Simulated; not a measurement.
# NbCrF6, PBEsol +U with spin-orbit coupling: a self-consistent calculation at fixed positions

Program: an electronic-structure code (development build), plane waves with its own PAW datasets. The cell matches entry 4030623 of the Crystallography Open Database, at 0.994 times its volume per atom.

## Input

Lengths are in Å, energies in eV and positions fractional. Keys for the starting density, mixing and convergence are left out.

```yaml
crystal:
  lattice:
    - [0.0, 5.528971, 0.0]
    - [5.528971, 0.0, 0.0]
    - [2.764485, 2.764485, -4.217934]
  atoms:
    - { symbol: Nb, position: [0.0, 0.0, 0.0], spin: 1, spin_axis: [0.48068, 0.48068, -0.73341] }
    - { symbol: Cr, position: [0.5, 0.5, 0.0], spin: -3, spin_axis: [0.48068, 0.48068, -0.73341] }
    - { symbol: F, position: [0.244, 0.244, 0.0] }
    - { symbol: F, position: [0.244, 0.756, 0.0] }
    - { symbol: F, position: [0.756, 0.756, 0.0] }
    - { symbol: F, position: [0.756, 0.244, 0.0] }
    - { symbol: F, position: [0.216, 0.216, 0.568] }
    - { symbol: F, position: [0.784, 0.784, 0.432] }
kpoints:
  mp_grid: { grid: [4, 4, 4], shift: [0.0, 0.0, 0.0] }
magnetization:
  noncollinear: true
  spin_orbit: true
scf:
  occupations: { method: fermi_dirac }
hamiltonian:
  pseudopotentials: { kind: paw_fr }
  xc: pbesol
  hubbard:
    projectors: all-electron-ortho-atomic
    sites: [{ species: Cr, l: d, u_eff: 4.3 }]
basis:
  ecutwfc: 420
```

## Result

- Free energy: -12650.9066 eV per cell, -1581.3633 eV per atom (its zero depends on the PAW datasets)
- Energy extrapolated to zero smearing: -12650.8487 eV per cell
- Valence electrons: 69
- k-points at the start of the run: 24
- Spin: spinor wavefunctions
- Total spin moment of the cell: about (-0.1, -0.1, 3.3) μB

Electrons near each atom are the smooth valence density's integral over a sphere (radii in Å: Nb 1.40, Cr 1.40, F 0.96). The spheres may overlap, only waves up to 11 Å⁻¹ are summed, and the values aren't ionic charges. The spin moments are the program's own, under a smooth weight round each atom that overlaps its neighbours', so an atom can show some of a neighbour's spin and they needn't add up to the total.

| Atom | Electrons | Spin moment (x, y, z), μB |
|---|---|---|
| Nb 1 | 12.88 | 0.01, 0.01, -0.50 |
| Cr 2 | 13.29 | -0.09, -0.09, 3.46 |
| F 3 | 6.79 | 0.00, 0.00, 0.07 |
| F 4 | 6.79 | 0.00, 0.00, 0.07 |
| F 5 | 6.79 | 0.00, 0.00, 0.07 |
| F 6 | 6.79 | 0.00, 0.00, 0.07 |
| F 7 | 6.79 | 0.00, 0.00, 0.04 |
| F 8 | 6.79 | 0.00, 0.00, 0.04 |

Eigenvalues of the Hubbard occupation matrices (spin and orbital together):

- Cr 2 3d: 0.02 0.02 0.05 0.06 0.10 0.27 0.97 0.98 0.99 0.99

Long-wave Fourier components of the smooth valence density, as its integral over the cell times exp(-iG·r), in electrons:

| h k l | d, Å | Re | Im |
|---|---|---|---|
| 0 1 0 | 4.624 | 1.58 | 0.00 |
| 1 0 0 | 4.624 | 1.58 | 0.00 |
| 0 1 1 | 4.624 | 1.58 | 0.00 |
| 1 0 1 | 4.624 | 1.58 | 0.00 |
| 0 0 1 | 4.218 | 33.4 | 0.00 |
| 1 -1 0 | 3.910 | 31.2 | 0.00 |
| 1 1 1 | 3.910 | 31.2 | 0.00 |
| 1 1 0 | 2.867 | 5.77 | 0.00 |
| 1 -1 1 | 2.867 | 5.77 | 0.00 |
| 1 -1 -1 | 2.867 | 5.77 | 0.00 |
| 1 1 2 | 2.867 | 5.77 | 0.00 |
| 0 2 1 | 2.764 | 4.61 | 0.00 |
| 2 0 1 | 2.764 | 4.61 | 0.00 |
| 0 1 -1 | 2.506 | -7.89 | 0.00 |

This state isn't known to be the ground state.
